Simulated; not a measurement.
# CeSn, PBE: a self-consistent calculation at fixed positions

Program: an electronic-structure code (development build), plane waves with its own PAW datasets. The cell is a known structure type with other elements put in, at an estimated volume. It was generated, and needn't be a real material.

## Input

Lengths are in Å, energies in eV and positions fractional. Keys for the starting density, mixing and convergence are left out.

```yaml
crystal:
  lattice:
    - [0.0, 3.168122, 3.168122]
    - [3.168122, 0.0, 3.168122]
    - [3.168122, 3.168122, 0.0]
  atoms:
    - { symbol: Ce, position: [0.0, 0.0, 0.0] }
    - { symbol: Sn, position: [0.5, 0.5, 0.5] }
kpoints:
  mp_grid: { grid: [5, 5, 5], shift: [0.0, 0.0, 0.0] }
magnetization:
  spin_polarized: false
scf:
  occupations: { method: fermi_dirac }
  lower_state_search: "off"
hamiltonian:
  pseudopotentials: { kind: paw }
  xc: pbe
basis:
  ecutwfc: 420
```

## Result

- Free energy: -12600.7722 eV per cell, -6300.3861 eV per atom (its zero depends on the PAW datasets)
- Energy extrapolated to zero smearing: -12600.6840 eV per cell
- Valence electrons: 26
- k-points at the start of the run: 10
- Spin: not polarised

Electrons near each atom are the smooth valence density's integral over a sphere (radii in Å: Ce 1.40, Sn 1.40). The spheres may overlap, only waves up to 11 Å⁻¹ are summed, and the values aren't ionic charges.

| Atom | Electrons |
|---|---|
| Ce 1 | 9.28 |
| Sn 2 | 12.40 |

Long-wave Fourier components of the smooth valence density, as its integral over the cell times exp(-iG·r), in electrons:

| h k l | d, Å | Re | Im |
|---|---|---|---|
| 0 0 1 | 3.658 | -3.52 | 0.00 |
| 0 1 0 | 3.658 | -3.52 | 0.00 |
| 1 0 0 | 3.658 | -3.52 | 0.00 |
| 1 1 1 | 3.658 | -3.52 | 0.00 |
| 0 1 1 | 3.168 | 13.4 | 0.00 |
| 1 0 1 | 3.168 | 13.4 | 0.00 |
| 1 1 0 | 3.168 | 13.4 | 0.00 |
| 0 1 -1 | 2.240 | 8.33 | 0.00 |
| 1 0 -1 | 2.240 | 8.33 | 0.00 |
| 1 1 2 | 2.240 | 8.33 | 0.00 |
| 1 -1 0 | 2.240 | 8.33 | 0.00 |
| 1 2 1 | 2.240 | 8.33 | 0.00 |
| 2 1 1 | 2.240 | 8.33 | 0.00 |
| 0 1 2 | 1.910 | -3.59 | 0.00 |

This state isn't known to be the ground state.
